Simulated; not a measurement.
# Ti2Cl2O2, r2SCAN: a self-consistent calculation at fixed positions

Program: an electronic-structure code (development build), plane waves with its own PAW datasets. The cell is disordered. It was generated, and needn't be a real material.

## Input

Lengths are in Å, energies in eV and positions fractional. Keys for the starting density, mixing and convergence are left out.

```yaml
crystal:
  lattice:
    - [4.322467, 0.125614, 0.019441]
    - [-0.093909, 5.522142, 0.239534]
    - [0.936638, 0.823652, 4.607056]
  atoms:
    - { symbol: Ti, position: [0.955671, 0.638553, 0.624603] }
    - { symbol: Ti, position: [0.379015, 0.859645, 6.0e-06] }
    - { symbol: Cl, position: [0.821634, 0.091329, 0.226536] }
    - { symbol: Cl, position: [0.946557, 0.12912, 0.692046] }
    - { symbol: O, position: [0.988775, 0.47429, 0.161558] }
    - { symbol: O, position: [0.310068, 0.332274, 0.898404] }
kpoints:
  mp_grid: { grid: [4, 4, 4], shift: [0.5, 0.5, 0.5] }
magnetization:
  spin_polarized: false
scf:
  occupations: { method: fermi_dirac }
  lower_state_search: "off"
hamiltonian:
  pseudopotentials: { kind: paw }
  xc: r2scan
basis:
  ecutwfc: 500
```

## Result

- Free energy: -8306.2597 eV per cell, -1384.3766 eV per atom (its zero depends on the PAW datasets)
- Energy extrapolated to zero smearing: -8306.1276 eV per cell
- Valence electrons: 50
- k-points at the start of the run: 32
- Spin: not polarised

Electrons near each atom are the smooth valence density's integral over a sphere (radii in Å: Ti 1.40, Cl 1.28, O 0.95). The spheres may overlap, only waves up to 11 Å⁻¹ are summed, and the values aren't ionic charges.

| Atom | Electrons |
|---|---|
| Ti 1 | 10.31 |
| Ti 2 | 10.32 |
| Cl 3 | 6.23 |
| Cl 4 | 6.24 |
| O 5 | 5.40 |
| O 6 | 5.37 |

Long-wave Fourier components of the smooth valence density, as its integral over the cell times exp(-iG·r), in electrons:

| h k l | d, Å | Re | Im |
|---|---|---|---|
| 0 1 0 | 5.401 | 0.30 | 2.32 |
| 0 0 1 | 4.564 | 8.63 | 4.81 |
| 1 0 0 | 4.230 | 11.9 | -2.15 |
| 0 1 1 | 3.922 | 2.03 | -3.20 |
| 1 0 1 | 3.484 | -7.40 | -8.24 |
| 1 -1 0 | 3.384 | -9.75 | 2.47 |
| 1 1 0 | 3.279 | -6.48 | -0.38 |
| 0 1 -1 | 3.169 | 5.28 | 0.42 |
| 1 1 1 | 3.127 | -2.81 | -9.45 |
| 1 0 -1 | 2.824 | -12.5 | -10.3 |
| 1 -1 1 | 2.762 | 0.54 | 10.8 |
| 0 2 0 | 2.700 | 0.48 | -0.80 |
| 1 -1 -1 | 2.677 | -8.35 | -0.47 |
| 0 2 1 | 2.577 | 3.72 | 8.16 |

This state isn't known to be the ground state.
